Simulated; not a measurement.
# Ni2Pb2Br6, PBE: a self-consistent calculation at fixed positions

Program: an electronic-structure code (development build), plane waves with its own PAW datasets. The cell is a known structure type with other elements put in, at an estimated volume. It was generated, and needn't be a real material.

## Input

Lengths are in Å, energies in eV and positions fractional. Keys for the starting density, mixing and convergence are left out.

```yaml
crystal:
  lattice:
    - [3.556265, 6.159622, 0.0]
    - [-3.556265, 6.159622, 0.0]
    - [0.0, -4.106415, 6.49821]
  atoms:
    - { symbol: Ni, position: [0.3506, 0.3506, 0.0518] }
    - { symbol: Ni, position: [0.6494, 0.6494, 0.9482] }
    - { symbol: Pb, position: [0.1445, 0.1445, 0.4335] }
    - { symbol: Pb, position: [0.8555, 0.8555, 0.5665] }
    - { symbol: Br, position: [0.5606, 0.9482, 0.7365] }
    - { symbol: Br, position: [0.2277, 0.5606, 0.7365] }
    - { symbol: Br, position: [0.9482, 0.2277, 0.7365] }
    - { symbol: Br, position: [0.4394, 0.0518, 0.2635] }
    - { symbol: Br, position: [0.7723, 0.4394, 0.2635] }
    - { symbol: Br, position: [0.0518, 0.7723, 0.2635] }
kpoints:
  mp_grid: { grid: [3, 3, 3], shift: [0.0, 0.0, 0.0] }
magnetization:
  spin_polarized: false
scf:
  occupations: { method: cold, width: 0.0206 }
  lower_state_search: "off"
hamiltonian:
  pseudopotentials: { kind: paw }
  xc: pbe
basis:
  ecutwfc: 420
```

## Result

- Free energy: -52191.0710 eV per cell, -5219.1071 eV per atom (its zero depends on the PAW datasets)
- Energy extrapolated to zero smearing: -52191.0707 eV per cell
- Valence electrons: 106
- k-points at the start of the run: 6
- Spin: not polarised

Electrons near each atom are the smooth valence density's integral over a sphere (radii in Å: Ni 1.38, Pb 1.40, Br 1.40). The spheres may overlap, only waves up to 11 Å⁻¹ are summed, and the values aren't ionic charges.

| Atom | Electrons |
|---|---|
| Ni 1 | 16.87 |
| Ni 2 | 16.87 |
| Pb 3 | 12.09 |
| Pb 4 | 12.09 |
| Br 5 | 6.12 |
| Br 6 | 6.12 |
| Br 7 | 6.12 |
| Br 8 | 6.12 |
| Br 9 | 6.12 |
| Br 10 | 6.12 |

Long-wave Fourier components of the smooth valence density, as its integral over the cell times exp(-iG·r), in electrons:

| h k l | d, Å | Re | Im |
|---|---|---|---|
| 0 0 1 | 6.498 | 7.15 | 0.00 |
| 0 1 0 | 5.873 | -3.68 | 0.00 |
| 1 0 0 | 5.873 | -3.68 | 0.00 |
| 1 1 -1 | 5.873 | -3.68 | 0.00 |
| 1 0 -1 | 5.207 | -18.3 | 0.00 |
| 0 1 -1 | 5.207 | -18.3 | 0.00 |
| 1 1 0 | 5.207 | -18.3 | 0.00 |
| 1 1 -2 | 3.822 | -38.2 | 0.00 |
| 0 1 1 | 3.822 | -38.2 | 0.00 |
| 1 0 1 | 3.822 | -38.2 | 0.00 |
| 1 -1 0 | 3.556 | 35.7 | 0.00 |
| 2 1 -1 | 3.556 | 35.7 | 0.00 |
| 1 2 -1 | 3.556 | 35.7 | 0.00 |
| 0 1 -2 | 3.294 | -2.96 | 0.00 |

This state isn't known to be the ground state.
